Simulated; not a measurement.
# Os2P4, LDA with spin-orbit coupling: a self-consistent calculation at fixed positions

Program: an electronic-structure code (development build), plane waves with its own PAW datasets. The cell is strained, with displaced atoms. It was generated, and needn't be a real material.

## Input

Lengths are in Å, energies in eV and positions fractional. Keys for the starting density, mixing and convergence are left out.

```yaml
crystal:
  lattice:
    - [5.171579, 0.014373, 0.039498]
    - [0.016604, 5.997684, -0.140564]
    - [0.022561, -0.069498, 2.872441]
  atoms:
    - { symbol: Os, position: [0.064299, 0.986723, 0.996507], spin: 2, spin_axis: [0.00785, -0.02419, 0.99968] }
    - { symbol: Os, position: [0.513478, 0.468625, 0.528553], spin: 2, spin_axis: [0.00785, -0.02419, 0.99968] }
    - { symbol: P, position: [0.134038, 0.396875, 0.958633] }
    - { symbol: P, position: [0.821568, 0.631821, 0.933334] }
    - { symbol: P, position: [0.660111, 0.070951, 0.472749] }
    - { symbol: P, position: [0.318652, 0.87653, 0.553497] }
kpoints:
  mp_grid: { grid: [4, 3, 6], shift: [0.0, 0.0, 0.0] }
magnetization:
  noncollinear: true
  spin_orbit: true
scf:
  occupations: { method: fermi_dirac }
hamiltonian:
  pseudopotentials: { kind: paw_fr }
  xc: lda
basis:
  ecutwfc: 420
```

## Result

- Free energy: -25196.2866 eV per cell, -4199.3811 eV per atom (its zero depends on the PAW datasets)
- Energy extrapolated to zero smearing: -25196.2612 eV per cell
- Valence electrons: 52
- k-points at the start of the run: 72
- Spin: spinor wavefunctions, with every site's spin moment under 0.01 μB

Electrons near each atom are the smooth valence density's integral over a sphere (radii in Å: Os 1.40, P 1.39). The spheres may overlap, only waves up to 11 Å⁻¹ are summed, and the values aren't ionic charges.

| Atom | Electrons |
|---|---|
| Os 1 | 15.72 |
| Os 2 | 15.16 |
| P 3 | 4.89 |
| P 4 | 5.15 |
| P 5 | 4.76 |
| P 6 | 6.28 |

Long-wave Fourier components of the smooth valence density, as the integral over the cell of the density times exp(-iG·r), in electrons:

| h k l | d, Å | Re | Im |
|---|---|---|---|
| 0 1 0 | 5.992 | 0.76 | -0.03 |
| 1 0 0 | 5.171 | -0.53 | -3.79 |
| 1 1 0 | 3.927 | 17.5 | -2.52 |
| 1 -1 0 | 3.903 | 16.8 | -7.92 |
| 0 2 0 | 2.996 | 18.7 | 5.35 |
| 0 0 1 | 2.870 | 0.07 | 3.17 |
| 0 1 -1 | 2.638 | 12.0 | 3.67 |
| 1 2 0 | 2.599 | 3.73 | -3.58 |
| 1 -2 0 | 2.586 | -4.25 | -0.75 |
| 2 0 0 | 2.586 | 10.5 | -7.28 |
| 0 1 1 | 2.542 | 11.1 | 0.29 |
| 1 0 1 | 2.526 | 16.7 | -4.31 |
| 1 0 -1 | 2.493 | 15.8 | -2.52 |
| 2 1 0 | 2.379 | -3.85 | -5.31 |

This state isn't known to be the ground state.
